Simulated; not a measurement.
# Au4Se12Cs4, r2SCAN: a self-consistent calculation at fixed positions

Program: an electronic-structure code (development build), plane waves with its own PAW datasets. The cell is strained, with displaced atoms. It was generated, and needn't be a real material.

## Input

Lengths are in Å, energies in eV and positions fractional. Keys for the starting density, mixing and convergence are left out.

```yaml
crystal:
  lattice:
    - [9.657596, 6.775856, 0.101865]
    - [3.338571, -6.944228, -0.068379]
    - [2.875568, -0.116366, -7.117975]
  atoms:
    - { symbol: Au, position: [0.284838, 0.151189, 0.773026] }
    - { symbol: Au, position: [0.785798, 0.620971, 0.720735] }
    - { symbol: Au, position: [0.199864, 0.338907, 0.273687] }
    - { symbol: Au, position: [0.720811, 0.910929, 0.229374] }
    - { symbol: Se, position: [0.087171, 0.711547, 0.746093] }
    - { symbol: Se, position: [0.598044, 0.227135, 0.74733] }
    - { symbol: Se, position: [0.407586, 0.766064, 0.216426] }
    - { symbol: Se, position: [0.898656, 0.241254, 0.2268] }
    - { symbol: Se, position: [0.382798, 0.193421, 0.999014] }
    - { symbol: Se, position: [0.90011, 0.702657, 0.954108] }
    - { symbol: Se, position: [0.173723, 0.007246, 0.526329] }
    - { symbol: Se, position: [0.695644, 0.515284, 0.538601] }
    - { symbol: Se, position: [0.076313, 0.268045, 0.060855] }
    - { symbol: Se, position: [0.616058, 0.795277, 0.034387] }
    - { symbol: Se, position: [0.332538, 0.455611, 0.459757] }
    - { symbol: Se, position: [0.820205, 0.015692, 0.420862] }
    - { symbol: Cs, position: [0.069492, 0.751124, 0.257594] }
    - { symbol: Cs, position: [0.580905, 0.272092, 0.237822] }
    - { symbol: Cs, position: [0.429334, 0.751054, 0.714632] }
    - { symbol: Cs, position: [0.945166, 0.22349, 0.783787] }
kpoints:
  mp_grid: { grid: [2, 3, 3], shift: [0.5, 0.5, 0.5] }
magnetization:
  spin_polarized: false
scf:
  occupations: { method: gaussian, width: 0.0364 }
  lower_state_search: "off"
hamiltonian:
  pseudopotentials: { kind: paw }
  xc: r2scan
basis:
  ecutwfc: 500
```

## Result

- Free energy: -141141.5279 eV per cell, -7057.0764 eV per atom (its zero depends on the PAW datasets)
- Energy extrapolated to zero smearing: -141141.5279 eV per cell
- Valence electrons: 304
- k-points at the start of the run: 9
- Spin: not polarised

Electrons near each atom are the smooth valence density's integral over a sphere (radii in Å: Au 1.40, Se 1.40, Cs 1.40). The spheres may overlap, only waves up to 11 Å⁻¹ are summed, and the values aren't ionic charges.

| Atom | Electrons |
|---|---|
| Au 1 | 17.79 |
| Au 2 | 18.03 |
| Au 3 | 17.81 |
| Au 4 | 18.04 |
| Se 5 | 15.03 |
| Se 6 | 14.90 |
| Se 7 | 14.88 |
| Se 8 | 16.01 |
| Se 9 | 14.96 |
| Se 10 | 15.05 |
| Se 11 | 14.93 |
| Se 12 | 15.33 |
| Se 13 | 15.42 |
| Se 14 | 15.05 |
| Se 15 | 14.92 |
| Se 16 | 15.76 |
| Cs 17 | 6.67 |
| Cs 18 | 6.69 |
| Cs 19 | 6.68 |
| Cs 20 | 6.71 |

Long-wave Fourier components of the smooth valence density, as the integral over the cell of the density times exp(-iG·r), in electrons:

| h k l | d, Å | Re | Im |
|---|---|---|---|
| 1 0 0 | 10.989 | 7.22 | 5.16 |
| 0 1 0 | 7.370 | 8.06 | -12.9 |
| 1 0 1 | 7.151 | 1.05 | 0.62 |
| 0 0 1 | 7.124 | 4.65 | -9.09 |
| 1 -1 0 | 6.899 | 40.9 | 2.05 |
| 0 1 1 | 5.895 | 0.22 | -14.2 |
| 1 1 0 | 5.558 | -41.0 | -2.12 |
| 2 0 0 | 5.494 | -40.8 | 2.31 |
| 1 1 1 | 5.399 | -47.4 | -11.6 |
| 2 0 1 | 5.272 | 55.1 | 8.10 |
| 1 0 -1 | 5.240 | -0.69 | 3.32 |
| 1 -1 -1 | 5.012 | -105 | 10.6 |
| 2 -1 0 | 4.989 | -4.93 | -8.07 |
| 1 -1 1 | 4.902 | 86.5 | 3.41 |

This state isn't known to be the ground state.
